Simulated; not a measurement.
# Cd2Ge2Li4Zn8, r2SCAN: a self-consistent calculation at fixed positions

Program: an electronic-structure code (development build), plane waves with its own PAW datasets. The cell is a known structure type with other elements put in, at an estimated volume. It was generated, and needn't be a real material.

## Input

Lengths are in Å, energies in eV and positions fractional. Keys for the starting density, mixing and convergence are left out.

```yaml
crystal:
  lattice:
    - [7.22392, 0.0, 0.0]
    - [0.0, 6.395224, 0.0]
    - [0.0, 0.0, 5.946145]
  atoms:
    - { symbol: Cd, position: [0.0, 0.85255, 0.37172] }
    - { symbol: Cd, position: [0.5, 0.14745, 0.87172] }
    - { symbol: Ge, position: [0.5, 0.82613, 0.37507] }
    - { symbol: Ge, position: [0.0, 0.17387, 0.87507] }
    - { symbol: Li, position: [0.7546, 0.6689, 0.877] }
    - { symbol: Li, position: [0.7454, 0.3311, 0.377] }
    - { symbol: Li, position: [0.2454, 0.6689, 0.877] }
    - { symbol: Li, position: [0.2546, 0.3311, 0.377] }
    - { symbol: Zn, position: [0.0, 0.86589, 0.77174] }
    - { symbol: Zn, position: [0.5, 0.13411, 0.27174] }
    - { symbol: Zn, position: [0.72929, 0.66872, 0.25376] }
    - { symbol: Zn, position: [0.77071, 0.33128, 0.75376] }
    - { symbol: Zn, position: [0.27071, 0.66872, 0.25376] }
    - { symbol: Zn, position: [0.22929, 0.33128, 0.75376] }
    - { symbol: Zn, position: [0.5, 0.80719, 0.72108] }
    - { symbol: Zn, position: [0.0, 0.19281, 0.22108] }
kpoints:
  mp_grid: { grid: [3, 3, 3], shift: [0.0, 0.0, 0.5] }
magnetization:
  spin_polarized: false
scf:
  occupations: { method: fermi_dirac }
  lower_state_search: "off"
hamiltonian:
  pseudopotentials: { kind: paw }
  xc: r2scan
basis:
  ecutwfc: 500
```

## Result

- Free energy: -52551.1575 eV per cell, -3284.4473 eV per atom (its zero depends on the PAW datasets)
- Energy extrapolated to zero smearing: -52551.0726 eV per cell
- Valence electrons: 176
- k-points at the start of the run: 8
- Spin: not polarised

Electrons near each atom are the smooth valence density's integral over a sphere (radii in Å: Cd 1.40, Ge 1.40, Li 1.40, Zn 1.40). The spheres may overlap, only waves up to 11 Å⁻¹ are summed, and the values aren't ionic charges.

| Atom | Electrons |
|---|---|
| Cd 1 | 19.05 |
| Cd 2 | 19.05 |
| Ge 3 | 14.12 |
| Ge 4 | 14.12 |
| Li 5 | 3.12 |
| Li 6 | 3.12 |
| Li 7 | 3.12 |
| Li 8 | 3.12 |
| Zn 9 | 11.70 |
| Zn 10 | 11.70 |
| Zn 11 | 11.67 |
| Zn 12 | 11.67 |
| Zn 13 | 11.67 |
| Zn 14 | 11.67 |
| Zn 15 | 11.71 |
| Zn 16 | 11.71 |

Long-wave Fourier components of the smooth valence density, as its integral over the cell times exp(-iG·r), in electrons:

| h k l | d, Å | Re | Im |
|---|---|---|---|
| 0 1 0 | 6.395 | 29.1 | 0.00 |
| 1 1 0 | 4.788 | 0.00 | -2.41 |
| 1 -1 0 | 4.788 | 0.00 | 2.41 |
| 1 0 1 | 4.591 | 0.35 | -1.76 |
| 1 0 -1 | 4.591 | 0.35 | 1.76 |
| 0 1 1 | 4.355 | 29.5 | -29.1 |
| 0 1 -1 | 4.355 | -29.5 | -29.1 |
| 1 1 1 | 3.729 | -2.87 | -2.69 |
| 1 1 -1 | 3.729 | -2.87 | 2.69 |
| 1 -1 1 | 3.729 | -2.87 | -2.69 |
| 1 -1 -1 | 3.729 | -2.87 | 2.69 |
| 2 0 0 | 3.612 | 44.7 | 0.00 |
| 0 2 0 | 3.198 | -56.5 | 0.00 |
| 2 1 0 | 3.145 | 63.4 | 0.00 |

This state isn't known to be the ground state.
